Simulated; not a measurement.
# Fe2O4H2, LDA with spin-orbit coupling: a self-consistent calculation at fixed positions

Program: an electronic-structure code (development build), plane waves with its own PAW datasets. The cell is a known structure type with other elements put in, at an estimated volume. It was generated, and needn't be a real material.

## Input

Lengths are in Å, energies in eV and positions fractional. Keys for the starting density, mixing and convergence are left out.

```yaml
crystal:
  lattice:
    - [4.66643298, 0.0, 0.0]
    - [0.0, 4.18056059, 0.0]
    - [0.0, 0.0, 2.80364241]
  atoms:
    - { symbol: Fe, position: [0.0, 0.27452, 0.0], spin: 4, spin_axis: [0.39743, 0.27442, 0.87564] }
    - { symbol: Fe, position: [0.5, 0.72548, 0.5], spin: 4, spin_axis: [0.39743, 0.27442, 0.87564] }
    - { symbol: O, position: [0.342, 0.4985, 0.0] }
    - { symbol: O, position: [0.842, 0.5015, 0.5] }
    - { symbol: O, position: [0.64559, 0.99916, 0.0] }
    - { symbol: O, position: [0.14559, 0.00084, 0.5] }
    - { symbol: H, position: [0.527874, 0.18762, 0.0] }
    - { symbol: H, position: [0.027874, 0.81238, 0.5] }
kpoints:
  mp_grid: { grid: [4, 4, 6], shift: [0.0, 0.0, 0.5] }
magnetization:
  noncollinear: true
  spin_orbit: true
scf:
  occupations: { method: fermi_dirac }
hamiltonian:
  pseudopotentials: { kind: paw_fr }
  xc: lda
basis:
  ecutwfc: 420
```

## Result

- Free energy: -11092.3742 eV per cell, -1386.5468 eV per atom (its zero depends on the PAW datasets)
- Energy extrapolated to zero smearing: -11092.3125 eV per cell
- Valence electrons: 58
- k-points at the start of the run: 96
- Spin: spinor wavefunctions
- Total spin moment of the cell: about (0.0, 1.8, 0.8) μB

Electrons near each atom are the smooth valence density's integral over a sphere (radii in Å: Fe 1.40, O 0.95, H 0.66). The spheres may overlap, only waves up to 11 Å⁻¹ are summed, and the values aren't ionic charges. The spin moments are the program's own, under a smooth weight round each atom that overlaps its neighbours', so an atom can show some of a neighbour's spin and they needn't add up to the total.

| Atom | Electrons | Spin moment (x, y, z), μB |
|---|---|---|
| Fe 1 | 17.22 | -0.06, 0.77, 0.32 |
| Fe 2 | 17.22 | 0.07, 0.76, 0.33 |
| O 3 | 5.77 | 0.01, 0.22, 0.09 |
| O 4 | 5.77 | 0.00, 0.22, 0.09 |
| O 5 | 5.91 | 0.01, 0.11, 0.05 |
| O 6 | 5.91 | 0.00, 0.11, 0.05 |
| H 7 | 1.11 | 0.00, 0.06, 0.03 |
| H 8 | 1.11 | 0.00, 0.06, 0.03 |

Long-wave Fourier components of the smooth valence density, as its integral over the cell times exp(-iG·r), in electrons:

| h k l | d, Å | Re | Im |
|---|---|---|---|
| 0 1 0 | 4.181 | -3.51 | 0.00 |
| 1 1 0 | 3.114 | 0.08 | -21.9 |
| 1 -1 0 | 3.114 | -0.08 | 21.9 |
| 1 0 1 | 2.403 | 10.2 | -0.19 |
| 1 0 -1 | 2.403 | 10.2 | -0.19 |
| 2 0 0 | 2.333 | 15.2 | -0.69 |
| 0 1 1 | 2.329 | 0.00 | -19.8 |
| 0 1 -1 | 2.329 | 0.00 | -19.8 |
| 0 2 0 | 2.090 | -4.38 | 0.00 |
| 1 1 1 | 2.083 | -3.40 | 10.4 |
| 1 1 -1 | 2.083 | -3.40 | 10.4 |
| 1 -1 1 | 2.083 | -3.40 | 10.4 |
| 1 -1 -1 | 2.083 | -3.40 | 10.4 |
| 2 1 0 | 2.037 | -1.50 | -11.7 |

This state isn't known to be the ground state.
